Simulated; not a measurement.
# Lu2Si2Y, r2SCAN: a self-consistent calculation at fixed positions

Program: an electronic-structure code (development build), plane waves with its own PAW datasets. The cell is a known structure type with other elements put in, at an estimated volume. It was generated, and needn't be a real material.

## Input

Lengths are in Å, energies in eV and positions fractional. Keys for the starting density, mixing and convergence are left out.

```yaml
crystal:
  lattice:
    - [0.0, 0.0, 4.2225]
    - [4.440959, -2.987727, 2.11125]
    - [4.440959, 2.987727, -2.11125]
  atoms:
    - { symbol: Lu, position: [0.5, 0.71113, 0.71113] }
    - { symbol: Lu, position: [0.5, 0.28887, 0.28887] }
    - { symbol: Si, position: [0.7893, 0.7107, 0.2893] }
    - { symbol: Si, position: [0.2107, 0.2893, 0.7107] }
    - { symbol: "Y", position: [0.0, 0.0, 0.0] }
kpoints:
  mp_grid: { grid: [5, 4, 4], shift: [0.0, 0.0, 0.0] }
magnetization:
  spin_polarized: false
scf:
  occupations: { method: gaussian, width: 0.0338 }
  lower_state_search: "off"
hamiltonian:
  pseudopotentials: { kind: paw }
  xc: r2scan
basis:
  ecutwfc: 500
```

## Result

- Free energy: -34628.0049 eV per cell, -6925.6010 eV per atom (its zero depends on the PAW datasets)
- Energy extrapolated to zero smearing: -34628.0026 eV per cell
- Valence electrons: 69
- k-points at the start of the run: 27
- Spin: not polarised

Electrons near each atom are the smooth valence density's integral over a sphere (radii in Å: Lu 1.40, Si 1.40, Y 1.40). The spheres may overlap, only waves up to 11 Å⁻¹ are summed, and the values aren't ionic charges.

| Atom | Electrons |
|---|---|
| Lu 1 | 22.82 |
| Lu 2 | 22.82 |
| Si 3 | 3.44 |
| Si 4 | 3.44 |
| Y 5 | 9.12 |

Long-wave Fourier components of the smooth valence density, as its integral over the cell times exp(-iG·r), in electrons:

| h k l | d, Å | Re | Im |
|---|---|---|---|
| 0 0 1 | 4.958 | -3.46 | 0.00 |
| 0 1 0 | 4.958 | -3.46 | 0.00 |
| 0 1 1 | 4.441 | -24.1 | 0.00 |
| 1 0 -1 | 3.813 | 12.3 | 0.00 |
| 1 1 0 | 3.813 | 12.3 | 0.00 |
| 1 0 0 | 3.448 | -30.1 | 0.00 |
| 1 1 -1 | 3.448 | -30.1 | 0.00 |
| 0 1 -1 | 2.988 | 37.3 | 0.00 |
| 1 0 -2 | 2.724 | 33.5 | 0.00 |
| 1 1 1 | 2.724 | 33.5 | 0.00 |
| 1 2 0 | 2.724 | 33.5 | 0.00 |
| 1 -1 -1 | 2.724 | 33.5 | 0.00 |
| 0 1 2 | 2.653 | 25.5 | 0.00 |
| 0 2 1 | 2.653 | 25.5 | 0.00 |

This state isn't known to be the ground state.
